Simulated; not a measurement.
# F6VHf, PBE with spin-orbit coupling: a self-consistent calculation at fixed positions

Program: an electronic-structure code (development build), plane waves with its own PAW datasets. The cell is strained, with displaced atoms. It was generated, and needn't be a real material.

## Input

Lengths are in Å, energies in eV and positions fractional. Keys for the starting density, mixing and convergence are left out.

```yaml
crystal:
  lattice:
    - [0.096093, 4.128704, 3.831815]
    - [3.995378, 0.111558, 3.81635]
    - [4.019454, 4.137315, 0.087482]
  atoms:
    - { symbol: F, position: [0.236755, 0.238235, 0.762736] }
    - { symbol: F, position: [0.76202, 0.722049, 0.259293] }
    - { symbol: F, position: [0.749851, 0.243749, 0.252973] }
    - { symbol: F, position: [0.244471, 0.770004, 0.738082] }
    - { symbol: F, position: [0.230559, 0.779091, 0.238988] }
    - { symbol: F, position: [0.753845, 0.252366, 0.753136] }
    - { symbol: V, position: [0.493135, 0.506148, 0.501497], spin: 2, spin_axis: [0.35962, 0.8414, -0.40338] }
    - { symbol: Hf, position: [0.99567, 0.99105, 0.006584] }
kpoints:
  mp_grid: { grid: [4, 4, 4], shift: [0.0, 0.5, 0.0] }
magnetization:
  noncollinear: true
  spin_orbit: true
scf:
  occupations: { method: fermi_dirac }
hamiltonian:
  pseudopotentials: { kind: paw_fr }
  xc: pbe
basis:
  ecutwfc: 420
```

## Result

- Free energy: -23511.2296 eV per cell, -2938.9037 eV per atom (its zero depends on the PAW datasets)
- Energy extrapolated to zero smearing: -23511.2294 eV per cell
- Valence electrons: 81
- k-points at the start of the run: 64
- Spin: spinor wavefunctions
- Total spin moment of the cell: about (1.1, 2.5, -1.2) μB

Electrons near each atom are the smooth valence density's integral over a sphere (radii in Å: F 0.96, V 1.40, Hf 1.40). The spheres may overlap, only waves up to 11 Å⁻¹ are summed, and the values aren't ionic charges. The spin moments are the program's own, under a smooth weight round each atom that overlaps its neighbours', so an atom can show some of a neighbour's spin and they needn't add up to the total.

| Atom | Electrons | Spin moment (x, y, z), μB |
|---|---|---|
| F 1 | 6.86 | 0.06, 0.13, -0.06 |
| F 2 | 6.87 | 0.08, 0.20, -0.09 |
| F 3 | 6.79 | 0.05, 0.11, -0.05 |
| F 4 | 6.81 | 0.05, 0.13, -0.06 |
| F 5 | 6.80 | 0.03, 0.07, -0.04 |
| F 6 | 6.76 | 0.04, 0.09, -0.04 |
| V 7 | 12.75 | 0.85, 1.99, -0.95 |
| Hf 8 | 25.15 | 0.02, 0.05, -0.02 |

Long-wave Fourier components of the smooth valence density, as its integral over the cell times exp(-iG·r), in electrons:

| h k l | d, Å | Re | Im |
|---|---|---|---|
| 1 1 1 | 4.654 | 11.7 | 0.94 |
| 0 0 1 | 4.515 | 10.8 | -0.76 |
| 1 0 0 | 4.508 | 12.9 | 0.20 |
| 0 1 0 | 4.487 | 12.1 | 1.30 |
| 1 0 1 | 4.075 | 42.4 | -1.10 |
| 0 1 1 | 3.958 | 41.9 | -0.22 |
| 1 1 0 | 3.779 | 41.2 | -0.80 |
| 1 1 2 | 2.882 | 14.3 | -0.54 |
| 2 1 1 | 2.807 | 14.1 | 0.76 |
| 1 -1 0 | 2.798 | 14.1 | -3.28 |
| 1 2 1 | 2.758 | 13.9 | -1.53 |
| 0 1 -1 | 2.736 | 13.9 | -0.11 |
| 1 0 -1 | 2.709 | 13.6 | 1.13 |
| 2 1 2 | 2.476 | 6.76 | 0.12 |

This state isn't known to be the ground state.
